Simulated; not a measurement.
# Br2Li2F4H8, PBE: a self-consistent calculation at fixed positions

Program: an electronic-structure code (development build), plane waves with its own PAW datasets. The cell is a known structure type with other elements put in, then strained and with its atoms displaced. It was generated, and needn't be a real material.

## Input

Lengths are in Å, energies in eV and positions fractional. Keys for the starting density, mixing and convergence are left out.

```yaml
crystal:
  lattice:
    - [5.511737, 0.000531, -0.005482]
    - [2.75222, 6.076951, -0.005301]
    - [0.916416, 2.830646, 5.956975]
  atoms:
    - { symbol: Br, position: [0.260545, 0.131765, 0.242185] }
    - { symbol: Br, position: [0.76565, 0.850742, 0.76346] }
    - { symbol: Li, position: [0.290418, 0.393066, 0.488263] }
    - { symbol: Li, position: [0.689051, 0.645652, 0.496647] }
    - { symbol: F, position: [0.99422, 0.718323, 0.299726] }
    - { symbol: F, position: [0.019569, 0.280357, 0.711114] }
    - { symbol: F, position: [0.588459, 0.485772, 0.282729] }
    - { symbol: F, position: [0.371775, 0.522839, 0.694439] }
    - { symbol: H, position: [0.984517, 0.855143, 0.316464] }
    - { symbol: H, position: [0.015424, 0.136184, 0.70031] }
    - { symbol: H, position: [0.800737, 0.359358, 0.318216] }
    - { symbol: H, position: [0.174888, 0.640584, 0.708254] }
    - { symbol: H, position: [0.57379, 0.625022, 0.147467] }
    - { symbol: H, position: [0.427314, 0.36296, 0.863271] }
    - { symbol: H, position: [0.984466, 0.784851, 0.125934] }
    - { symbol: H, position: [0.039783, 0.209872, 0.860424] }
kpoints:
  mp_grid: { grid: [4, 4, 3], shift: [0.5, 0.5, 0.0] }
magnetization:
  spin_polarized: false
scf:
  occupations: { method: fermi_dirac }
  lower_state_search: "off"
hamiltonian:
  pseudopotentials: { kind: paw }
  xc: pbe
basis:
  ecutwfc: 420
```

## Result

- Free energy: -9325.0569 eV per cell, -582.8161 eV per atom (its zero depends on the PAW datasets)
- Energy extrapolated to zero smearing: -9324.9909 eV per cell
- Valence electrons: 56
- k-points at the start of the run: 24
- Spin: not polarised

Electrons near each atom are the smooth valence density's integral over a sphere (radii in Å: Br 1.40, Li 1.40, F 0.96, H 0.66). The spheres may overlap, only waves up to 11 Å⁻¹ are summed, and the values aren't ionic charges.

| Atom | Electrons |
|---|---|
| Br 1 | 6.01 |
| Br 2 | 6.03 |
| Li 3 | 2.86 |
| Li 4 | 2.65 |
| F 5 | 6.94 |
| F 6 | 6.98 |
| F 7 | 6.90 |
| F 8 | 6.83 |
| H 9 | 1.06 |
| H 10 | 0.89 |
| H 11 | 0.72 |
| H 12 | 0.78 |
| H 13 | 1.06 |
| H 14 | 0.69 |
| H 15 | 0.83 |
| H 16 | 1.26 |

Long-wave Fourier components of the smooth valence density, as its integral over the cell times exp(-iG·r), in electrons:

| h k l | d, Å | Re | Im |
|---|---|---|---|
| 0 0 1 | 5.959 | -10.1 | -0.33 |
| 0 1 0 | 5.490 | -12.1 | 1.04 |
| 0 1 1 | 5.335 | 11.5 | -0.67 |
| 1 0 0 | 5.013 | 3.69 | -1.89 |
| 1 1 0 | 4.758 | -0.46 | 1.61 |
| 1 1 1 | 4.477 | -1.71 | -1.96 |
| 1 0 -1 | 3.947 | -1.26 | -1.04 |
| 1 0 1 | 3.733 | 1.49 | 2.79 |
| 0 1 -1 | 3.380 | 1.20 | -0.91 |
| 0 1 2 | 3.272 | 0.84 | 1.30 |
| 1 2 1 | 3.254 | 4.76 | 1.87 |
| 1 1 -1 | 3.249 | -0.62 | 0.27 |
| 1 -1 -1 | 3.163 | 19.3 | -0.96 |
| 1 -1 0 | 3.134 | 15.3 | 0.91 |

This state isn't known to be the ground state.
